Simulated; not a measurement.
# Pd2Si2Ca, PBE: a self-consistent calculation at fixed positions

Program: an electronic-structure code (development build), plane waves with its own PAW datasets. The cell is a known structure type with other elements put in, then strained and with its atoms displaced. It was generated, and needn't be a real material.

## Input

Lengths are in Å, energies in eV and positions fractional. Keys for the starting density, mixing and convergence are left out.

```yaml
crystal:
  lattice:
    - [-0.032911, 3.847234, -0.074672]
    - [4.050197, -0.032911, 0.054769]
    - [1.942953, 1.996723, -4.989023]
  atoms:
    - { symbol: Pd, position: [0.694654, 0.263162, 0.493047] }
    - { symbol: Pd, position: [0.259205, 0.768306, 0.517513] }
    - { symbol: Si, position: [0.364524, 0.358475, 0.271066] }
    - { symbol: Si, position: [0.621927, 0.58743, 0.738508] }
    - { symbol: Ca, position: [0.001705, 0.037821, 0.017722] }
kpoints:
  mp_grid: { grid: [5, 5, 4], shift: [0.5, 0.0, 0.0] }
magnetization:
  spin_polarized: false
scf:
  occupations: { method: fermi_dirac }
  lower_state_search: "off"
hamiltonian:
  pseudopotentials: { kind: paw }
  xc: pbe
basis:
  ecutwfc: 420
```

## Result

- Free energy: -17035.5242 eV per cell, -3407.1048 eV per atom (its zero depends on the PAW datasets)
- Energy extrapolated to zero smearing: -17035.4851 eV per cell
- Valence electrons: 54
- k-points at the start of the run: 51
- Spin: not polarised

Electrons near each atom are the smooth valence density's integral over a sphere (radii in Å: Pd 1.40, Si 1.40, Ca 1.40). The spheres may overlap, only waves up to 11 Å⁻¹ are summed, and the values aren't ionic charges.

| Atom | Electrons |
|---|---|
| Pd 1 | 18.08 |
| Pd 2 | 17.99 |
| Si 3 | 4.32 |
| Si 4 | 4.21 |
| Ca 5 | 8.63 |

Long-wave Fourier components of the smooth valence density, as its integral over the cell times exp(-iG·r), in electrons:

| h k l | d, Å | Re | Im |
|---|---|---|---|
| 0 0 1 | 4.975 | -23.0 | 0.15 |
| 0 1 0 | 3.785 | 4.24 | -2.12 |
| 0 1 1 | 3.716 | 1.73 | -2.25 |
| 1 0 1 | 3.632 | 11.6 | -0.01 |
| 1 0 0 | 3.543 | -1.04 | -0.94 |
| 1 -1 0 | 2.811 | -14.1 | -4.34 |
| 1 1 1 | 2.766 | -14.3 | -1.77 |
| 0 1 -1 | 2.599 | 7.11 | -0.50 |
| 1 0 2 | 2.559 | -1.31 | -1.71 |
| 0 1 2 | 2.533 | 8.63 | -2.56 |
| 1 -1 1 | 2.496 | 23.1 | 4.55 |
| 0 0 2 | 2.487 | 22.7 | -2.24 |
| 1 0 -1 | 2.467 | 7.82 | 0.94 |
| 1 1 2 | 2.427 | 21.5 | -2.47 |

This state isn't known to be the ground state.
